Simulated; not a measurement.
# La2Au8P6, PBE: a self-consistent calculation at fixed positions

Program: an electronic-structure code (development build), plane waves with its own PAW datasets. The cell is a slab in vacuum. It was generated, and needn't be a real material.

## Input

Lengths are in Å, energies in eV and positions fractional. Keys for the starting density, mixing and convergence are left out.

```yaml
crystal:
  lattice:
    - [6.302348, 0.0, 0.0]
    - [0.004911, -6.306081, 0.0]
    - [0.0, 0.0, 16.48308]
  atoms:
    - { symbol: La, position: [0.262149, 0.247757, 0.127973] }
    - { symbol: La, position: [0.754877, 0.77131, 0.107784] }
    - { symbol: Au, position: [0.028897, 0.497275, 0.449767] }
    - { symbol: Au, position: [0.46741, 0.469724, 0.446096] }
    - { symbol: Au, position: [0.4899, 0.018867, 0.440199] }
    - { symbol: Au, position: [0.026106, 0.000575, 0.452156] }
    - { symbol: Au, position: [0.993906, 0.996205, 0.276863] }
    - { symbol: Au, position: [0.510368, 0.96978, 0.27077] }
    - { symbol: Au, position: [0.515809, 0.536132, 0.280232] }
    - { symbol: Au, position: [0.98638, 0.500243, 0.277613] }
    - { symbol: P, position: [0.251725, 0.748045, 0.048276] }
    - { symbol: P, position: [0.746796, 0.250745, 0.045315] }
    - { symbol: P, position: [0.747508, 0.255351, 0.194997] }
    - { symbol: P, position: [0.241293, 0.740273, 0.190369] }
    - { symbol: P, position: [0.258499, 0.259419, 0.349771] }
    - { symbol: P, position: [0.746542, 0.733505, 0.37362] }
kpoints:
  mp_grid: { grid: [3, 3, 1], shift: [0.5, 0.5, 0.0] }
magnetization:
  spin_polarized: false
scf:
  occupations: { method: fermi_dirac }
  lower_state_search: "off"
hamiltonian:
  pseudopotentials: { kind: paw }
  xc: pbe
basis:
  ecutwfc: 420
```

## Result

- Free energy: -122229.3978 eV per cell, -7639.3374 eV per atom (its zero depends on the PAW datasets)
- Energy extrapolated to zero smearing: -122229.2828 eV per cell
- Valence electrons: 204
- k-points at the start of the run: 5
- Spin: not polarised

Electrons near each atom are the smooth valence density's integral over a sphere (radii in Å: La 1.40, Au 1.40, P 1.39). The spheres may overlap, only waves up to 11 Å⁻¹ are summed, and the values aren't ionic charges.

| Atom | Electrons |
|---|---|
| La 1 | 8.08 |
| La 2 | 8.07 |
| Au 3 | 17.72 |
| Au 4 | 17.79 |
| Au 5 | 17.74 |
| Au 6 | 17.66 |
| Au 7 | 17.84 |
| Au 8 | 17.91 |
| Au 9 | 17.97 |
| Au 10 | 17.90 |
| P 11 | 4.27 |
| P 12 | 4.20 |
| P 13 | 4.46 |
| P 14 | 4.54 |
| P 15 | 4.59 |
| P 16 | 4.51 |

Long-wave Fourier components of the smooth valence density, as its integral over the cell times exp(-iG·r), in electrons:

| h k l | d, Å | Re | Im |
|---|---|---|---|
| 0 0 1 | 16.483 | -60.9 | -131 |
| 0 0 2 | 8.242 | -10.3 | 46.1 |
| 0 1 0 | 6.306 | 0.52 | 1.74 |
| 1 0 0 | 6.302 | -0.69 | -5.45 |
| 0 1 1 | 5.890 | 6.25 | 3.50 |
| 0 1 -1 | 5.890 | -2.09 | 4.83 |
| 1 0 1 | 5.887 | -0.59 | 10.9 |
| 1 0 -1 | 5.887 | -1.30 | 7.00 |
| 0 0 3 | 5.494 | -9.05 | -15.5 |
| 0 1 2 | 5.008 | 0.38 | -10.2 |
| 0 1 -2 | 5.008 | -1.64 | -5.06 |
| 1 0 2 | 5.006 | 5.71 | -10.9 |
| 1 0 -2 | 5.006 | -1.85 | -7.51 |
| 1 1 0 | 4.460 | -8.09 | 1.38 |

This state isn't known to be the ground state.
